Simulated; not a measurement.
# Yb8Tl4, a composed functional: a self-consistent calculation at fixed positions

Program: an electronic-structure code (development build), plane waves with its own PAW datasets. The cell is strained, with displaced atoms. It was generated, and needn't be a real material.

## Input

Lengths are in Å, energies in eV and positions fractional. Keys for the starting density, mixing and convergence are left out.

```yaml
crystal:
  lattice:
    - [7.156908, 0.027335, 0.00898]
    - [0.019961, 5.26656, -0.023984]
    - [0.01222, -0.044695, 9.838479]
  atoms:
    - { symbol: Yb, position: [0.137347, 0.20717, 0.046732] }
    - { symbol: Yb, position: [0.327092, 0.761485, 0.592571] }
    - { symbol: Yb, position: [0.674828, 0.207785, 0.419597] }
    - { symbol: Yb, position: [0.868775, 0.790884, 0.912322] }
    - { symbol: Yb, position: [0.067391, 0.22272, 0.704777] }
    - { symbol: Yb, position: [0.517439, 0.738317, 0.227092] }
    - { symbol: Yb, position: [0.512957, 0.196936, 0.790859] }
    - { symbol: Yb, position: [0.949248, 0.715133, 0.318791] }
    - { symbol: Tl, position: [0.210571, 0.199815, 0.345796] }
    - { symbol: Tl, position: [0.249654, 0.7019, 0.9067] }
    - { symbol: Tl, position: [0.715697, 0.243592, 0.138231] }
    - { symbol: Tl, position: [0.787106, 0.744962, 0.606992] }
kpoints:
  mp_grid: { grid: [3, 4, 2], shift: [0.0, 0.0, 0.0] }
magnetization:
  spin_polarized: false
scf:
  occupations: { method: fermi_dirac }
  lower_state_search: "off"
hamiltonian:
  pseudopotentials: { kind: paw }
  xc: { exchange: { slater: 0.61, rpbe: 0.39 }, correlation: pbe }
basis:
  ecutwfc: 420
```

## Result

- Free energy: -153697.5819 eV per cell, -12808.1318 eV per atom (its zero depends on the PAW datasets)
- Energy extrapolated to zero smearing: -153697.1623 eV per cell
- Valence electrons: 244
- k-points at the start of the run: 14
- Spin: not polarised

Electrons near each atom are the smooth valence density's integral over a sphere (radii in Å: Yb 1.40, Tl 1.40). The spheres may overlap, only waves up to 11 Å⁻¹ are summed, and the values aren't ionic charges.

| Atom | Electrons |
|---|---|
| Yb 1 | 22.05 |
| Yb 2 | 22.00 |
| Yb 3 | 22.07 |
| Yb 4 | 22.07 |
| Yb 5 | 22.00 |
| Yb 6 | 21.99 |
| Yb 7 | 21.96 |
| Yb 8 | 22.01 |
| Tl 9 | 11.34 |
| Tl 10 | 11.47 |
| Tl 11 | 11.43 |
| Tl 12 | 11.39 |

Long-wave Fourier components of the smooth valence density, as its integral over the cell times exp(-iG·r), in electrons:

| h k l | d, Å | Re | Im |
|---|---|---|---|
| 0 0 1 | 9.838 | -3.07 | 2.52 |
| 1 0 0 | 7.157 | 9.23 | 1.40 |
| 1 0 1 | 5.795 | 35.6 | -2.44 |
| 1 0 -1 | 5.780 | -5.57 | -11.8 |
| 0 1 0 | 5.266 | 22.2 | 1.70 |
| 0 0 2 | 4.919 | -21.7 | 13.1 |
| 0 1 -1 | 4.661 | -9.78 | -17.0 |
| 0 1 1 | 4.625 | 14.3 | 2.48 |
| 1 1 0 | 4.257 | -9.88 | 2.39 |
| 1 -1 0 | 4.226 | 6.67 | -0.98 |
| 1 0 2 | 4.059 | -8.95 | 4.04 |
| 1 0 -2 | 4.049 | 41.7 | -11.8 |
| 1 1 -1 | 3.915 | -6.41 | 1.95 |
| 1 1 1 | 3.899 | -26.3 | 0.09 |

This state isn't known to be the ground state.
